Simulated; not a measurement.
# PrTe, PBE +U: a self-consistent calculation at fixed positions

Program: an electronic-structure code (development build), plane waves with its own PAW datasets. The cell is strained, with displaced atoms. It was generated, and needn't be a real material.

## Input

Lengths are in Å, energies in eV and positions fractional. Keys for the starting density, mixing and convergence are left out.

```yaml
crystal:
  lattice:
    - [-0.069802, 3.132279, 3.135571]
    - [3.057187, -0.014395, 3.080164]
    - [3.039942, 3.059627, 0.00285]
  atoms:
    - { symbol: Pr, position: [0.080419, 0.969591, 0.025045] }
    - { symbol: Te, position: [0.495918, 0.594625, 0.469128] }
kpoints:
  mp_grid: { grid: [5, 5, 5], shift: [0.0, 0.0, 0.0] }
magnetization:
  spin_polarized: true
scf:
  occupations: { method: tetrahedron }
hamiltonian:
  pseudopotentials: { kind: paw }
  xc: pbe
  hubbard:
    projectors: all-electron-ortho-atomic
    sites: [{ species: Pr, l: f, u_eff: 2.92 }]
basis:
  ecutwfc: 420
```

## Result

- Free energy: -13915.8640 eV per cell, -6957.9320 eV per atom (its zero depends on the PAW datasets)
- Valence electrons: 29
- k-points at the start of the run: 63
- Spin: collinear
- Total spin moment of the cell: about 2.7 μB

Electrons near each atom are the smooth valence density's integral over a sphere (radii in Å: Pr 1.40, Te 1.40). The spheres may overlap, only waves up to 11 Å⁻¹ are summed, and the values aren't ionic charges. The spin moments are the program's own, from other spheres that don't overlap.

| Atom | Electrons | Spin moment, μB |
|---|---|---|
| Pr 1 | 10.61 | 2.25 |
| Te 2 | 14.41 | -0.01 |

Eigenvalues of the Hubbard occupation matrices (spin up; spin down):

- Pr 1 4f: 0.01 0.01 0.01 0.02 0.27 0.99 0.99; 0.00 0.00 0.00 0.01 0.01 0.01 0.01

Long-wave Fourier components of the smooth valence density, as its integral over the cell times exp(-iG·r), in electrons:

| h k l | d, Å | Re | Im |
|---|---|---|---|
| 1 0 0 | 3.653 | -4.73 | -3.79 |
| 0 1 0 | 3.567 | -2.08 | 7.44 |
| 1 1 1 | 3.545 | -3.85 | 0.79 |
| 0 0 1 | 3.541 | -3.71 | -3.18 |
| 1 1 0 | 3.106 | 13.8 | -7.06 |
| 1 0 1 | 3.102 | 14.1 | -1.52 |
| 0 1 1 | 3.082 | 14.7 | -3.56 |
| 1 -1 0 | 2.217 | 8.06 | 1.87 |
| 2 1 1 | 2.215 | 8.20 | -5.00 |
| 1 0 -1 | 2.206 | 9.74 | -2.23 |
| 0 1 -1 | 2.175 | 7.62 | -3.67 |
| 1 2 1 | 2.170 | 6.74 | -6.35 |
| 1 1 2 | 2.156 | 8.90 | -2.96 |
| 2 0 1 | 1.897 | -4.47 | -3.31 |

This state isn't known to be the ground state. An open f shell has many self-consistent states, and a run often ends in a higher one.
